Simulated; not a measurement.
# TbBi2ClO4, r2SCAN: a self-consistent calculation at fixed positions

Program: an electronic-structure code (development build), plane waves with its own PAW datasets. The cell is strained, with displaced atoms. It was generated, and needn't be a real material.

## Input

Lengths are in Å, energies in eV and positions fractional. Keys for the starting density, mixing and convergence are left out.

```yaml
crystal:
  lattice:
    - [3.880761, -0.03594, -0.000342]
    - [-0.03594, 3.839545, 0.064535]
    - [-0.00079, 0.148904, 8.976753]
  atoms:
    - { symbol: Tb, position: [0.978314, 0.032223, 0.013774] }
    - { symbol: Bi, position: [0.474552, 0.538305, 0.724076] }
    - { symbol: Bi, position: [0.471351, 0.511746, 0.290041] }
    - { symbol: Cl, position: [0.01219, 0.006688, 0.488917] }
    - { symbol: O, position: [0.537036, 0.005181, 0.83311] }
    - { symbol: O, position: [0.020067, 0.458147, 0.85088] }
    - { symbol: O, position: [0.521444, 0.992025, 0.159503] }
    - { symbol: O, position: [0.052374, 0.51126, 0.145512] }
kpoints:
  mp_grid: { grid: [5, 5, 2], shift: [0.5, 0.0, 0.5] }
magnetization:
  spin_polarized: false
scf:
  occupations: { method: gaussian, width: 0.1494 }
  lower_state_search: standard
hamiltonian:
  pseudopotentials: { kind: paw }
  xc: r2scan
basis:
  ecutwfc: 500
```

## Result

- Free energy: -38137.3423 eV per cell, -4767.1678 eV per atom (its zero depends on the PAW datasets)
- Energy extrapolated to zero smearing: -38137.3423 eV per cell
- Valence electrons: 80
- k-points at the start of the run: 25
- Spin: not polarised

Electrons near each atom are the smooth valence density's integral over a sphere (radii in Å: Tb 1.40, Bi 1.40, Cl 1.28, O 0.95). The spheres may overlap, only waves up to 11 Å⁻¹ are summed, and the values aren't ionic charges.

| Atom | Electrons |
|---|---|
| Tb 1 | 16.94 |
| Bi 2 | 12.81 |
| Bi 3 | 12.73 |
| Cl 4 | 6.21 |
| O 5 | 5.75 |
| O 6 | 5.75 |
| O 7 | 5.75 |
| O 8 | 5.77 |

Long-wave Fourier components of the smooth valence density, as its integral over the cell times exp(-iG·r), in electrons:

| h k l | d, Å | Re | Im |
|---|---|---|---|
| 0 0 1 | 8.973 | 18.6 | -1.47 |
| 0 0 2 | 4.487 | -7.89 | -0.38 |
| 1 0 0 | 3.880 | -1.09 | -2.20 |
| 0 1 0 | 3.837 | -0.85 | -0.81 |
| 0 1 1 | 3.572 | 11.4 | -4.58 |
| 1 0 1 | 3.562 | 11.9 | 0.84 |
| 1 0 -1 | 3.561 | 14.3 | 3.68 |
| 0 1 -1 | 3.486 | 11.4 | -2.23 |
| 0 0 3 | 2.991 | -0.73 | -5.86 |
| 0 1 2 | 2.966 | 28.3 | -7.08 |
| 1 0 2 | 2.935 | 29.2 | 1.05 |
| 1 0 -2 | 2.934 | 30.5 | 5.53 |
| 0 1 -2 | 2.869 | 24.0 | -1.57 |
| 1 -1 0 | 2.754 | 10.2 | 12.4 |

This state isn't known to be the ground state.
